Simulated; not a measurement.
# Si4Zr4, r2SCAN: a self-consistent calculation at fixed positions

Program: an electronic-structure code (development build), plane waves with its own PAW datasets. The cell is a known structure type with other elements put in, at an estimated volume. It was generated, and needn't be a real material.

## Input

Lengths are in Å, energies in eV and positions fractional. Keys for the starting density, mixing and convergence are left out.

```yaml
crystal:
  lattice:
    - [5.026799, 0.0, 0.0]
    - [0.0, 5.026799, 0.0]
    - [0.0, 0.0, 5.026799]
  atoms:
    - { symbol: Si, position: [0.845, 0.845, 0.845] }
    - { symbol: Si, position: [0.655, 0.155, 0.345] }
    - { symbol: Si, position: [0.345, 0.655, 0.155] }
    - { symbol: Si, position: [0.155, 0.345, 0.655] }
    - { symbol: Zr, position: [0.155, 0.155, 0.155] }
    - { symbol: Zr, position: [0.345, 0.845, 0.655] }
    - { symbol: Zr, position: [0.655, 0.345, 0.845] }
    - { symbol: Zr, position: [0.845, 0.655, 0.345] }
kpoints:
  mp_grid: { grid: [4, 4, 4], shift: [0.5, 0.5, 0.5] }
magnetization:
  spin_polarized: false
scf:
  occupations: { method: gaussian, width: 0.0504 }
  lower_state_search: "off"
hamiltonian:
  pseudopotentials: { kind: paw }
  xc: r2scan
basis:
  ecutwfc: 500
```

## Result

- Free energy: -19338.3860 eV per cell, -2417.2982 eV per atom (its zero depends on the PAW datasets)
- Energy extrapolated to zero smearing: -19338.3803 eV per cell
- Valence electrons: 64
- k-points at the start of the run: 4
- Spin: not polarised

Electrons near each atom are the smooth valence density's integral over a sphere (radii in Å: Si 1.40, Zr 1.40). The spheres may overlap, only waves up to 11 Å⁻¹ are summed, and the values aren't ionic charges.

| Atom | Electrons |
|---|---|
| Si 1 | 3.69 |
| Si 2 | 3.69 |
| Si 3 | 3.69 |
| Si 4 | 3.69 |
| Zr 5 | 10.43 |
| Zr 6 | 10.43 |
| Zr 7 | 10.43 |
| Zr 8 | 10.43 |

Long-wave Fourier components of the smooth valence density, as the integral over the cell of the density times exp(-iG·r), in electrons:

| h k l | d, Å | Re | Im |
|---|---|---|---|
| 0 1 1 | 3.554 | 0.00 | -10.3 |
| 0 1 -1 | 3.554 | 0.00 | -10.3 |
| 1 0 1 | 3.554 | 0.00 | -10.3 |
| 1 0 -1 | 3.554 | 0.00 | 10.3 |
| 1 1 0 | 3.554 | 0.00 | -10.3 |
| 1 -1 0 | 3.554 | 0.00 | -10.3 |
| 1 1 1 | 2.902 | 4.77 | 10.6 |
| 1 1 -1 | 2.902 | 4.77 | -10.6 |
| 1 -1 1 | 2.902 | 4.77 | -10.6 |
| 1 -1 -1 | 2.902 | 4.77 | 10.6 |
| 0 0 2 | 2.513 | -7.72 | 0.00 |
| 0 2 0 | 2.513 | -7.72 | 0.00 |
| 2 0 0 | 2.513 | -7.72 | 0.00 |
| 0 1 2 | 2.248 | 0.00 | -7.59 |

This state isn't known to be the ground state.
